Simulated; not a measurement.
# Ir2As4, PBE: a self-consistent calculation at fixed positions

Program: an electronic-structure code (development build), plane waves with its own PAW datasets. The cell is a known structure type with other elements put in, at an estimated volume. It was generated, and needn't be a real material.

## Input

Lengths are in Å, energies in eV and positions fractional. Keys for the starting density, mixing and convergence are left out.

```yaml
crystal:
  lattice:
    - [5.465728, 0.0, 0.0]
    - [0.0, 6.242935, 0.0]
    - [0.0, 0.0, 3.027236]
  atoms:
    - { symbol: Ir, position: [0.0, 0.0, 0.0] }
    - { symbol: Ir, position: [0.5, 0.5, 0.5] }
    - { symbol: As, position: [0.17067, 0.36607, 0.0] }
    - { symbol: As, position: [0.82933, 0.63393, 0.0] }
    - { symbol: As, position: [0.67067, 0.13393, 0.5] }
    - { symbol: As, position: [0.32933, 0.86607, 0.5] }
kpoints:
  mp_grid: { grid: [4, 3, 6], shift: [0.0, 0.0, 0.0] }
magnetization:
  spin_polarized: false
scf:
  occupations: { method: gaussian, width: 0.1964 }
  lower_state_search: "off"
hamiltonian:
  pseudopotentials: { kind: paw }
  xc: pbe
basis:
  ecutwfc: 420
```

## Result

- Free energy: -43296.8633 eV per cell, -7216.1439 eV per atom (its zero depends on the PAW datasets)
- Energy extrapolated to zero smearing: -43296.8298 eV per cell
- Valence electrons: 94
- k-points at the start of the run: 24
- Spin: not polarised

Electrons near each atom are the smooth valence density's integral over a sphere (radii in Å: Ir 1.40, As 1.40). The spheres may overlap, only waves up to 11 Å⁻¹ are summed, and the values aren't ionic charges.

| Atom | Electrons |
|---|---|
| Ir 1 | 16.23 |
| Ir 2 | 16.23 |
| As 3 | 14.30 |
| As 4 | 14.30 |
| As 5 | 14.30 |
| As 6 | 14.30 |

Long-wave Fourier components of the smooth valence density, as the integral over the cell of the density times exp(-iG·r), in electrons:

| h k l | d, Å | Re | Im |
|---|---|---|---|
| 1 1 0 | 4.112 | 10.2 | 0.00 |
| 1 -1 0 | 4.112 | 10.2 | 0.00 |
| 0 2 0 | 3.122 | 16.1 | 0.00 |
| 2 0 0 | 2.733 | -2.36 | 0.00 |
| 0 1 1 | 2.724 | -7.03 | 0.00 |
| 0 1 -1 | 2.724 | -7.03 | 0.00 |
| 1 2 0 | 2.711 | 32.5 | 0.00 |
| 1 -2 0 | 2.711 | -32.5 | 0.00 |
| 1 0 1 | 2.648 | 35.0 | 0.00 |
| 1 0 -1 | 2.648 | 35.0 | 0.00 |
| 2 1 0 | 2.503 | -22.0 | 0.00 |
| 2 -1 0 | 2.503 | 22.0 | 0.00 |
| 1 1 1 | 2.438 | -22.5 | 0.00 |
| 1 1 -1 | 2.438 | -22.5 | 0.00 |

This state isn't known to be the ground state.
